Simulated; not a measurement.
# Ge2Cd2La, r2SCAN: a self-consistent calculation at fixed positions

Program: an electronic-structure code (development build), plane waves with its own PAW datasets. The cell is a known structure type with other elements put in, then strained and with its atoms displaced. It was generated, and needn't be a real material.

## Input

Lengths are in Å, energies in eV and positions fractional. Keys for the starting density, mixing and convergence are left out.

```yaml
crystal:
  lattice:
    - [2.170523, 4.092849, 0.037753]
    - [-2.327932, 4.18373, 0.004777]
    - [0.053818, 0.040075, 7.45598]
  atoms:
    - { symbol: Ge, position: [0.328854, 0.339815, 0.247861] }
    - { symbol: Ge, position: [0.620825, 0.707958, 0.716616] }
    - { symbol: Cd, position: [0.348924, 0.317451, 0.642457] }
    - { symbol: Cd, position: [0.676947, 0.642486, 0.39058] }
    - { symbol: La, position: [0.979262, 0.966969, 0.98278] }
kpoints:
  mp_grid: { grid: [5, 5, 3], shift: [0.5, 0.5, 0.0] }
magnetization:
  spin_polarized: false
scf:
  occupations: { method: fermi_dirac }
  lower_state_search: "off"
hamiltonian:
  pseudopotentials: { kind: paw }
  xc: r2scan
basis:
  ecutwfc: 500
```

## Result

- Free energy: -31408.1208 eV per cell, -6281.6242 eV per atom (its zero depends on the PAW datasets)
- Energy extrapolated to zero smearing: -31408.0741 eV per cell
- Valence electrons: 79
- k-points at the start of the run: 38
- Spin: not polarised

Electrons near each atom are the smooth valence density's integral over a sphere (radii in Å: Ge 1.40, Cd 1.40, La 1.40). The spheres may overlap, only waves up to 11 Å⁻¹ are summed, and the values aren't ionic charges.

| Atom | Electrons |
|---|---|
| Ge 1 | 12.85 |
| Ge 2 | 13.09 |
| Cd 3 | 18.77 |
| Cd 4 | 18.77 |
| La 5 | 8.10 |

Long-wave Fourier components of the smooth valence density, as its integral over the cell times exp(-iG·r), in electrons:

| h k l | d, Å | Re | Im |
|---|---|---|---|
| 0 0 1 | 7.455 | -19.5 | 3.37 |
| 1 1 0 | 4.136 | -20.0 | 1.27 |
| 0 1 0 | 4.017 | -19.5 | 0.55 |
| 1 0 0 | 3.886 | -23.6 | -0.07 |
| 0 0 2 | 3.728 | -15.9 | -3.46 |
| 1 1 1 | 3.633 | 15.1 | 5.14 |
| 1 1 -1 | 3.600 | 15.7 | 7.28 |
| 0 1 -1 | 3.548 | 17.5 | -6.33 |
| 0 1 1 | 3.524 | 15.1 | 2.87 |
| 1 0 1 | 3.472 | 18.0 | -8.22 |
| 1 0 -1 | 3.421 | 15.1 | 0.78 |
| 1 1 2 | 2.784 | 30.9 | -0.59 |
| 1 1 -2 | 2.754 | -6.70 | -7.68 |
| 0 1 -2 | 2.743 | 27.6 | 5.55 |

This state isn't known to be the ground state.
